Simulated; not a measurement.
# F6MgPd, PBE with spin-orbit coupling: a self-consistent calculation at fixed positions

Program: an electronic-structure code (development build), plane waves with its own PAW datasets. The cell is strained, with displaced atoms. It was generated, and needn't be a real material.

## Input

Lengths are in Å, energies in eV and positions fractional. Keys for the starting density, mixing and convergence are left out.

```yaml
crystal:
  lattice:
    - [2.444718, 4.233074, -0.00021]
    - [-2.442931, 4.232043, -0.000438]
    - [-0.00039, -2.822043, 4.410518]
  atoms:
    - { symbol: F, position: [0.278409, 0.617052, 0.783325] }
    - { symbol: F, position: [0.878697, 0.234307, 0.776743] }
    - { symbol: F, position: [0.636578, 0.86803, 0.736747] }
    - { symbol: F, position: [0.794066, 0.354618, 0.256301] }
    - { symbol: F, position: [0.10064, 0.748314, 0.24607] }
    - { symbol: F, position: [0.384461, 0.09783, 0.253365] }
    - { symbol: Mg, position: [0.474415, 0.512264, 0.506522] }
    - { symbol: Pd, position: [0.007527, 0.97577, 0.963189], spin: 1, spin_axis: [-7.0e-05, -0.53896, 0.84233] }
kpoints:
  mp_grid: { grid: [5, 5, 4], shift: [0.0, 0.0, 0.0] }
magnetization:
  noncollinear: true
  spin_orbit: true
scf:
  occupations: { method: fermi_dirac }
hamiltonian:
  pseudopotentials: { kind: paw_fr }
  xc: pbe
basis:
  ecutwfc: 420
```

## Result

- Free energy: -13746.7475 eV per cell, -1718.3434 eV per atom (its zero depends on the PAW datasets)
- Energy extrapolated to zero smearing: -13746.7475 eV per cell
- Valence electrons: 70
- k-points at the start of the run: 100
- Spin: spinor wavefunctions, with every site's spin moment under 0.01 μB

Electrons near each atom are the smooth valence density's integral over a sphere (radii in Å: F 0.96, Mg 1.40, Pd 1.40). The spheres may overlap, only waves up to 11 Å⁻¹ are summed, and the values aren't ionic charges.

| Atom | Electrons |
|---|---|
| F 1 | 6.88 |
| F 2 | 6.94 |
| F 3 | 6.80 |
| F 4 | 6.71 |
| F 5 | 6.74 |
| F 6 | 6.73 |
| Mg 7 | 10.18 |
| Pd 8 | 19.29 |

Long-wave Fourier components of the smooth valence density, as its integral over the cell times exp(-iG·r), in electrons:

| h k l | d, Å | Re | Im |
|---|---|---|---|
| 0 0 1 | 4.410 | 7.21 | 3.13 |
| 1 0 0 | 4.032 | 7.11 | -0.88 |
| 1 1 -1 | 4.032 | 8.47 | -4.29 |
| 0 1 0 | 4.031 | 6.90 | 2.95 |
| 1 0 -1 | 3.566 | 24.9 | -0.41 |
| 0 1 -1 | 3.565 | 23.6 | -0.51 |
| 1 1 0 | 3.565 | 24.3 | 1.29 |
| 1 0 1 | 2.607 | 13.4 | -0.51 |
| 1 1 -2 | 2.607 | 12.3 | -5.41 |
| 0 1 1 | 2.606 | 11.0 | 2.14 |
| 2 1 -1 | 2.444 | 2.03 | 1.92 |
| 1 -1 0 | 2.444 | 2.26 | 2.05 |
| 1 2 -1 | 2.443 | 2.85 | -1.89 |
| 1 0 -2 | 2.244 | -0.47 | -7.61 |

This state isn't known to be the ground state.
